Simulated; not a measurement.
# Cu3NbS4MgPbF6, revPBE: a self-consistent calculation at fixed positions

Program: an electronic-structure code (development build), plane waves with its own PAW datasets. The cell is a stack of two films. It was generated, and needn't be a real material.

## Input

Lengths are in Å, energies in eV and positions fractional. Keys for the starting density, mixing and convergence are left out.

```yaml
crystal:
  lattice:
    - [5.482272, 0.048736, -0.015288]
    - [-0.050115, -5.447771, 0.150952]
    - [-0.027839, -0.267335, 10.015873]
  atoms:
    - { symbol: Cu, position: [0.655291, 0.926648, 0.352631], spin: 1.0 }
    - { symbol: Cu, position: [0.64776, 0.446559, 0.063401], spin: -1.0 }
    - { symbol: Cu, position: [0.130277, 0.92208, 0.059941], spin: 1.0 }
    - { symbol: Nb, position: [0.664317, 0.933432, 0.070124], spin: -1.0 }
    - { symbol: S, position: [0.902092, 0.167879, 0.204879] }
    - { symbol: S, position: [0.38427, 0.692478, 0.208168] }
    - { symbol: S, position: [0.889458, 0.678664, 0.491086] }
    - { symbol: S, position: [0.389277, 0.175954, 0.506662] }
    - { symbol: Mg, position: [0.49176, 0.660662, 0.730847] }
    - { symbol: Pb, position: [0.002831, 0.163826, 0.726933] }
    - { symbol: F, position: [0.670104, 0.345538, 0.662612] }
    - { symbol: F, position: [0.601346, 0.619617, 0.898583] }
    - { symbol: F, position: [0.181687, 0.487508, 0.776407] }
    - { symbol: F, position: [0.316107, 0.977553, 0.780051] }
    - { symbol: F, position: [0.827905, 0.133734, 0.91226] }
    - { symbol: F, position: [0.801035, 0.840747, 0.674958] }
kpoints:
  mp_grid: { grid: [4, 4, 2], shift: [0.5, 0.5, 0.5] }
magnetization:
  spin_polarized: true
scf:
  occupations: { method: cold, width: 0.2774 }
hamiltonian:
  pseudopotentials: { kind: paw }
  xc: revpbe
basis:
  ecutwfc: 420
```

## Result

- Free energy: -46762.6942 eV per cell, -2922.6684 eV per atom (its zero depends on the PAW datasets)
- Energy extrapolated to zero smearing: -46762.7137 eV per cell
- Valence electrons: 160
- k-points at the start of the run: 16
- Spin: collinear
- Total spin moment of the cell: about -2.2 μB

Electrons near each atom are the smooth valence density's integral over a sphere (radii in Å: Cu 1.40, Nb 1.40, S 1.32, Mg 1.40, Pb 1.40, F 0.96). The spheres may overlap, only waves up to 11 Å⁻¹ are summed, and the values aren't ionic charges. The spin moments are the program's own, from other spheres that don't overlap.

| Atom | Electrons | Spin moment, μB |
|---|---|---|
| Cu 1 | 18.48 | -0.14 |
| Cu 2 | 18.63 | -0.01 |
| Cu 3 | 18.40 | -0.01 |
| Nb 4 | 11.45 | -0.01 |
| S 5 | 5.41 | -0.02 |
| S 6 | 5.33 | -0.02 |
| S 7 | 5.01 | -0.51 |
| S 8 | 4.94 | -0.66 |
| Mg 9 | 9.79 | 0.00 |
| Pb 10 | 12.21 | 0.02 |
| F 11 | 6.70 | -0.08 |
| F 12 | 6.79 | 0.00 |
| F 13 | 6.76 | 0.01 |
| F 14 | 6.75 | 0.01 |
| F 15 | 6.76 | 0.00 |
| F 16 | 6.73 | -0.05 |

Long-wave Fourier components of the smooth valence density, as its integral over the cell times exp(-iG·r), in electrons:

| h k l | d, Å | Re | Im |
|---|---|---|---|
| 0 0 1 | 10.005 | 29.8 | 10.8 |
| 1 0 0 | 5.481 | -13.9 | 32.8 |
| 0 1 0 | 5.441 | 24.9 | 12.5 |
| 0 0 2 | 5.002 | -5.40 | -19.4 |
| 0 1 1 | 4.893 | 8.65 | -13.7 |
| 1 0 -1 | 4.817 | -10.9 | -8.41 |
| 1 0 1 | 4.798 | 13.4 | 8.93 |
| 0 1 -1 | 4.675 | -12.0 | 16.8 |
| 1 -1 0 | 3.897 | 16.3 | 11.0 |
| 1 1 0 | 3.828 | 21.0 | -16.7 |
| 0 1 2 | 3.786 | -4.53 | 8.61 |
| 1 0 -2 | 3.704 | 1.31 | 17.4 |
| 1 0 2 | 3.686 | -1.68 | 2.43 |
| 1 -1 -1 | 3.684 | 10.1 | -24.7 |

This state isn't known to be the ground state.
